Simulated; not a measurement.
# Cd4, PBEsol: a self-consistent calculation at fixed positions

Program: an electronic-structure code (development build), plane waves with its own PAW datasets. The cell is strained, with displaced atoms. It was generated, and needn't be a real material.

## Input

Lengths are in Å, energies in eV and positions fractional. Keys for the starting density, mixing and convergence are left out.

```yaml
crystal:
  lattice:
    - [4.338311, 2.58437, -0.132992]
    - [-1.479807, 2.642745, -0.056836]
    - [-0.071811, -0.165227, 5.662959]
  atoms:
    - { symbol: Cd, position: [0.154565, 0.39182, 0.16956] }
    - { symbol: Cd, position: [0.671316, 0.118741, 0.258445] }
    - { symbol: Cd, position: [0.3311, 0.061152, 0.733918] }
    - { symbol: Cd, position: [0.798459, 0.490713, 0.72306] }
kpoints:
  mp_grid: { grid: [4, 6, 3], shift: [0.0, 0.0, 0.0] }
magnetization:
  spin_polarized: false
scf:
  occupations: { method: fermi_dirac }
  lower_state_search: "off"
hamiltonian:
  pseudopotentials: { kind: paw }
  xc: pbesol
basis:
  ecutwfc: 420
```

## Result

- Free energy: -32735.8423 eV per cell, -8183.9606 eV per atom (its zero depends on the PAW datasets)
- Energy extrapolated to zero smearing: -32735.8203 eV per cell
- Valence electrons: 80
- k-points at the start of the run: 38
- Spin: not polarised

Electrons near each atom are the smooth valence density's integral over a sphere (radii in Å: Cd 1.40). The spheres may overlap, only waves up to 11 Å⁻¹ are summed, and the values aren't ionic charges.

| Atom | Electrons |
|---|---|
| Cd 1 | 18.81 |
| Cd 2 | 18.80 |
| Cd 3 | 18.79 |
| Cd 4 | 18.80 |

Long-wave Fourier components of the smooth valence density, as its integral over the cell times exp(-iG·r), in electrons:

| h k l | d, Å | Re | Im |
|---|---|---|---|
| 0 0 1 | 5.654 | 2.85 | 1.88 |
| 1 0 0 | 5.043 | -1.68 | 2.32 |
| 1 0 -1 | 3.863 | 3.29 | -4.79 |
| 1 0 1 | 3.671 | 5.77 | -11.0 |
| 0 1 0 | 3.026 | -1.56 | -23.6 |
| 0 0 2 | 2.827 | -44.4 | -16.4 |
| 0 1 -1 | 2.710 | 5.71 | -1.33 |
| 0 1 1 | 2.628 | -13.8 | -4.09 |
| 1 1 0 | 2.624 | -21.0 | -4.15 |
| 1 -1 0 | 2.566 | -16.0 | -7.22 |
| 1 0 -2 | 2.522 | 11.9 | 0.55 |
| 2 0 0 | 2.522 | -26.4 | -4.01 |
| 1 1 -1 | 2.435 | -35.8 | 8.41 |
| 1 0 2 | 2.414 | -3.17 | -11.4 |

This state isn't known to be the ground state.
